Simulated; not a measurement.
# Te4In4Br4, r2SCAN: a self-consistent calculation at fixed positions

Program: an electronic-structure code (development build), plane waves with its own PAW datasets. The cell is strained, with displaced atoms. It was generated, and needn't be a real material.

## Input

Lengths are in Å, energies in eV and positions fractional. Keys for the starting density, mixing and convergence are left out.

```yaml
crystal:
  lattice:
    - [7.2175, -0.024618, 0.029196]
    - [-0.025378, 7.32056, -0.003655]
    - [3.45, -0.015234, 7.131679]
  atoms:
    - { symbol: Te, position: [0.7318, 0.118029, 0.454192] }
    - { symbol: Te, position: [0.687202, 0.606478, 0.062006] }
    - { symbol: Te, position: [0.219534, 0.887049, 0.570365] }
    - { symbol: Te, position: [0.299312, 0.406042, 0.936339] }
    - { symbol: In, position: [0.872761, 0.31231, 0.103259] }
    - { symbol: In, position: [0.632308, 0.821873, 0.38431] }
    - { symbol: In, position: [0.183051, 0.682237, 0.918251] }
    - { symbol: In, position: [0.305584, 0.231714, 0.644118] }
    - { symbol: Br, position: [0.761294, 0.084642, 0.931] }
    - { symbol: Br, position: [0.723699, 0.592712, 0.615141] }
    - { symbol: Br, position: [0.238345, 0.868185, 0.105056] }
    - { symbol: Br, position: [0.244117, 0.409337, 0.455556] }
kpoints:
  mp_grid: { grid: [3, 3, 3], shift: [0.0, 0.5, 0.0] }
magnetization:
  spin_polarized: false
scf:
  occupations: { method: fermi_dirac }
  lower_state_search: "off"
hamiltonian:
  pseudopotentials: { kind: paw }
  xc: r2scan
basis:
  ecutwfc: 500
```

## Result

- Free energy: -61600.0194 eV per cell, -5133.3349 eV per atom (its zero depends on the PAW datasets)
- Energy extrapolated to zero smearing: -61600.0193 eV per cell
- Valence electrons: 144
- k-points at the start of the run: 14
- Spin: not polarised

Electrons near each atom are the smooth valence density's integral over a sphere (radii in Å: Te 1.40, In 1.40, Br 1.40). The spheres may overlap, only waves up to 11 Å⁻¹ are summed, and the values aren't ionic charges.

| Atom | Electrons |
|---|---|
| Te 1 | 14.29 |
| Te 2 | 14.13 |
| Te 3 | 14.16 |
| Te 4 | 14.50 |
| In 5 | 11.51 |
| In 6 | 11.59 |
| In 7 | 12.02 |
| In 8 | 11.81 |
| Br 9 | 6.13 |
| Br 10 | 6.07 |
| Br 11 | 6.35 |
| Br 12 | 6.35 |

Long-wave Fourier components of the smooth valence density, as the integral over the cell of the density times exp(-iG·r), in electrons:

| h k l | d, Å | Re | Im |
|---|---|---|---|
| 0 1 0 | 7.320 | -5.33 | 0.81 |
| 0 0 1 | 7.118 | 3.00 | 3.50 |
| 1 0 0 | 6.484 | -7.46 | -4.55 |
| 1 0 1 | 6.390 | 41.6 | -0.63 |
| 0 1 -1 | 5.106 | -38.4 | 5.22 |
| 0 1 1 | 5.101 | -29.8 | 0.17 |
| 1 -1 0 | 4.868 | -1.26 | 9.12 |
| 1 1 0 | 4.840 | 3.49 | 0.71 |
| 1 -1 1 | 4.830 | 13.2 | 9.86 |
| 1 1 1 | 4.798 | -5.98 | -2.21 |
| 1 0 -1 | 3.998 | -19.7 | -2.10 |
| 1 0 2 | 3.932 | -3.38 | -5.84 |
| 0 2 0 | 3.660 | -11.8 | 4.19 |
| 2 0 1 | 3.608 | -2.62 | 0.31 |

This state isn't known to be the ground state.
